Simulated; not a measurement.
# Pd2Br2S2, HSE06: a self-consistent calculation at fixed positions

Program: an electronic-structure code (development build), plane waves with its own PAW datasets. The cell is a known structure type with other elements put in, then strained and with its atoms displaced. It was generated, and needn't be a real material.

## Input

Lengths are in Å, energies in eV and positions fractional. Keys for the starting density, mixing and convergence are left out.

```yaml
crystal:
  lattice:
    - [5.912499, -0.010151, -0.006712]
    - [-0.006958, 4.054482, 0.004889]
    - [-0.201477, 0.010312, 8.300619]
  atoms:
    - { symbol: Pd, position: [0.043445, 0.272105, 0.211011] }
    - { symbol: Pd, position: [0.936112, 0.781679, 0.773404] }
    - { symbol: Br, position: [0.726876, 0.250751, 0.003341] }
    - { symbol: Br, position: [0.276127, 0.75256, 0.998224] }
    - { symbol: S, position: [0.336797, 0.226965, 0.357053] }
    - { symbol: S, position: [0.655733, 0.744022, 0.594245] }
kpoints:
  mp_grid: { grid: [2, 3, 2], shift: [0, 0, 0] }
magnetization:
  spin_polarized: false
scf:
  occupations: { method: fermi_dirac }
hamiltonian:
  pseudopotentials: { kind: paw }
  xc: hse06
basis:
  ecutwfc: 420
```

## Result

The hybrid ran on the mesh above. Its free energy and density were then corrected to a 3×5×2 mesh, by adding the change that a PBE run showed between the two meshes.

- Free energy: -21321.2050 eV per cell, -3553.5342 eV per atom (its zero depends on the PAW datasets)
- Valence electrons: 62
- k-points at the start of the run: 8
- Spin: not polarised

Electrons near each atom are the smooth valence density's integral over a sphere (radii in Å: Pd 1.40, Br 1.40, S 1.32). The spheres may overlap, only waves up to 11 Å⁻¹ are summed, and the values aren't ionic charges.

| Atom | Electrons |
|---|---|
| Pd 1 | 17.19 |
| Pd 2 | 17.02 |
| Br 3 | 6.00 |
| Br 4 | 5.94 |
| S 5 | 5.17 |
| S 6 | 5.06 |

Long-wave Fourier components of the smooth valence density, as its integral over the cell times exp(-iG·r), in electrons:

| h k l | d, Å | Re | Im |
|---|---|---|---|
| 0 0 1 | 8.300 | 11.2 | -0.93 |
| 1 0 0 | 5.911 | 22.8 | 1.82 |
| 1 0 -1 | 4.873 | 21.8 | -0.84 |
| 1 0 1 | 4.758 | -7.03 | -0.76 |
| 0 0 2 | 4.150 | -16.4 | -2.47 |
| 0 1 0 | 4.054 | 1.27 | -0.07 |
| 0 1 1 | 3.647 | -30.3 | 1.89 |
| 0 1 -1 | 3.640 | 29.8 | -5.90 |
| 1 0 -2 | 3.438 | -25.3 | 2.10 |
| 1 0 2 | 3.357 | -20.8 | -2.40 |
| 1 -1 0 | 3.349 | 7.05 | 1.74 |
| 1 1 0 | 3.338 | -6.11 | 0.08 |
| 1 -1 -1 | 3.123 | -26.9 | -3.48 |
| 1 1 -1 | 3.110 | 28.2 | -3.32 |

This state isn't known to be the ground state.
